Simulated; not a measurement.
# Cs2F6Pb2, PBE: a self-consistent calculation at fixed positions

Program: an electronic-structure code (development build), plane waves with its own PAW datasets. The cell is strained, with displaced atoms. It was generated, and needn't be a real material.

## Input

Lengths are in Å, energies in eV and positions fractional. Keys for the starting density, mixing and convergence are left out.

```yaml
crystal:
  lattice:
    - [4.85163, 0.019342, -4.803739]
    - [-0.005032, 4.605313, -0.024373]
    - [4.7758, -0.029405, 4.727909]
  atoms:
    - { symbol: Cs, position: [0.011366, 0.508141, 0.533417] }
    - { symbol: Cs, position: [0.518369, 0.480769, 0.024325] }
    - { symbol: F, position: [0.260675, 0.984944, 0.263321] }
    - { symbol: F, position: [0.724714, 0.00281, 0.786171] }
    - { symbol: F, position: [0.029244, 0.489275, 0.009875] }
    - { symbol: F, position: [0.50095, 0.504417, 0.482466] }
    - { symbol: F, position: [0.235117, 0.011107, 0.73228] }
    - { symbol: F, position: [0.769228, 0.019845, 0.243521] }
    - { symbol: Pb, position: [0.011687, 0.002491, 0.98526] }
    - { symbol: Pb, position: [0.523387, 0.984143, 0.492936] }
kpoints:
  mp_grid: { grid: [3, 4, 3], shift: [0.5, 0.5, 0.0] }
magnetization:
  spin_polarized: false
scf:
  occupations: { method: fermi_dirac }
  lower_state_search: "off"
hamiltonian:
  pseudopotentials: { kind: paw }
  xc: pbe
basis:
  ecutwfc: 420
```

## Result

- Free energy: -40012.3226 eV per cell, -4001.2323 eV per atom (its zero depends on the PAW datasets)
- Energy extrapolated to zero smearing: -40012.3226 eV per cell
- Valence electrons: 88
- k-points at the start of the run: 18
- Spin: not polarised

Electrons near each atom are the smooth valence density's integral over a sphere (radii in Å: Cs 1.40, F 0.96, Pb 1.40). The spheres may overlap, only waves up to 11 Å⁻¹ are summed, and the values aren't ionic charges.

| Atom | Electrons |
|---|---|
| Cs 1 | 6.69 |
| Cs 2 | 6.69 |
| F 3 | 6.67 |
| F 4 | 6.68 |
| F 5 | 6.70 |
| F 6 | 6.71 |
| F 7 | 6.69 |
| F 8 | 6.68 |
| Pb 9 | 11.93 |
| Pb 10 | 11.91 |

Long-wave Fourier components of the smooth valence density, as the integral over the cell of the density times exp(-iG·r), in electrons:

| h k l | d, Å | Re | Im |
|---|---|---|---|
| 1 0 0 | 6.827 | -0.07 | -0.14 |
| 0 0 1 | 6.720 | 0.57 | -0.42 |
| 1 0 1 | 4.813 | 22.8 | 3.49 |
| 1 0 -1 | 4.765 | 21.9 | -2.48 |
| 0 1 0 | 4.605 | 22.5 | -0.53 |
| 1 1 0 | 3.828 | 1.00 | 0.49 |
| 0 1 -1 | 3.815 | 0.14 | -3.53 |
| 1 -1 0 | 3.807 | -0.77 | 2.44 |
| 0 1 1 | 3.783 | 0.67 | -1.24 |
| 2 0 0 | 3.413 | 12.2 | -8.03 |
| 0 0 2 | 3.360 | 12.2 | 1.97 |
| 1 -1 1 | 3.331 | 11.8 | 1.01 |
| 1 1 -1 | 3.329 | 11.7 | 4.73 |
| 1 1 1 | 3.324 | 11.7 | -0.71 |

This state isn't known to be the ground state.
